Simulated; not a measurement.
# Nb3CsO10Sr2, PBE: a self-consistent calculation at fixed positions

Program: an electronic-structure code (development build), plane waves with its own PAW datasets. The cell is disordered. It was generated, and needn't be a real material.

## Input

Lengths are in Å, energies in eV and positions fractional. Keys for the starting density, mixing and convergence are left out.

```yaml
crystal:
  lattice:
    - [6.747366, 0.425336, 0.091893]
    - [0.393519, 6.850711, 0.463836]
    - [0.008592, 0.281985, 5.330131]
  atoms:
    - { symbol: Nb, position: [0.111203, 0.066947, 0.47705] }
    - { symbol: Nb, position: [0.702595, 0.589224, 0.878332] }
    - { symbol: Cs, position: [0.598411, 0.310688, 0.426538] }
    - { symbol: Nb, position: [0.360701, 0.780595, 0.129104] }
    - { symbol: O, position: [0.290145, 0.790172, 0.694573] }
    - { symbol: O, position: [0.129359, 0.426525, 0.551729] }
    - { symbol: O, position: [0.381345, 0.546657, 0.769066] }
    - { symbol: O, position: [0.024111, 0.776176, 0.687593] }
    - { symbol: Sr, position: [0.263017, 0.226588, 0.948983] }
    - { symbol: Sr, position: [0.787708, 0.8153, 0.324988] }
    - { symbol: O, position: [0.041339, 0.535056, 0.811458] }
    - { symbol: O, position: [0.988853, 0.022095, 0.885622] }
    - { symbol: O, position: [0.427861, 0.985334, 0.671305] }
    - { symbol: O, position: [0.051202, 0.707117, 0.017022] }
    - { symbol: O, position: [0.164992, 0.666989, 0.460849] }
    - { symbol: O, position: [0.909859, 0.157111, 0.125862] }
kpoints:
  mp_grid: { grid: [3, 3, 4], shift: [0.5, 0.0, 0.0] }
magnetization:
  spin_polarized: false
scf:
  occupations: { method: fermi_dirac }
  lower_state_search: "off"
hamiltonian:
  pseudopotentials: { kind: paw }
  xc: pbe
basis:
  ecutwfc: 420
```

## Result

- Free energy: -32060.0967 eV per cell, -2003.7560 eV per atom (its zero depends on the PAW datasets)
- Energy extrapolated to zero smearing: -32059.9160 eV per cell
- Valence electrons: 128
- k-points at the start of the run: 19
- Spin: not polarised

Electrons near each atom are the smooth valence density's integral over a sphere (radii in Å: Nb 1.40, Cs 1.40, O 0.95, Sr 1.40). The spheres may overlap, only waves up to 11 Å⁻¹ are summed, and the values aren't ionic charges.

| Atom | Electrons |
|---|---|
| Nb 1 | 11.15 |
| Nb 2 | 11.12 |
| Cs 3 | 6.75 |
| Nb 4 | 11.10 |
| O 5 | 5.51 |
| O 6 | 5.48 |
| O 7 | 5.52 |
| O 8 | 5.54 |
| Sr 9 | 8.23 |
| Sr 10 | 8.18 |
| O 11 | 5.55 |
| O 12 | 5.46 |
| O 13 | 5.50 |
| O 14 | 5.51 |
| O 15 | 5.51 |
| O 16 | 5.50 |

Long-wave Fourier components of the smooth valence density, as its integral over the cell times exp(-iG·r), in electrons:

| h k l | d, Å | Re | Im |
|---|---|---|---|
| 0 1 0 | 6.779 | 1.17 | 21.9 |
| 1 0 0 | 6.712 | 16.5 | -22.6 |
| 0 0 1 | 5.299 | 1.86 | 16.0 |
| 1 1 0 | 5.082 | 9.97 | -5.62 |
| 1 -1 0 | 4.508 | 3.12 | -4.96 |
| 0 1 1 | 4.438 | -10.0 | -6.58 |
| 1 0 1 | 4.167 | 8.37 | 8.24 |
| 1 0 -1 | 4.151 | -12.8 | 4.35 |
| 0 1 -1 | 3.953 | -0.69 | 15.2 |
| 1 1 1 | 3.849 | -0.43 | -13.6 |
| 1 -1 -1 | 3.571 | -3.06 | 2.90 |
| 1 1 -1 | 3.510 | 0.62 | -2.83 |
| 0 2 0 | 3.390 | -6.25 | -13.0 |
| 2 0 0 | 3.356 | 0.59 | -4.12 |

This state isn't known to be the ground state.
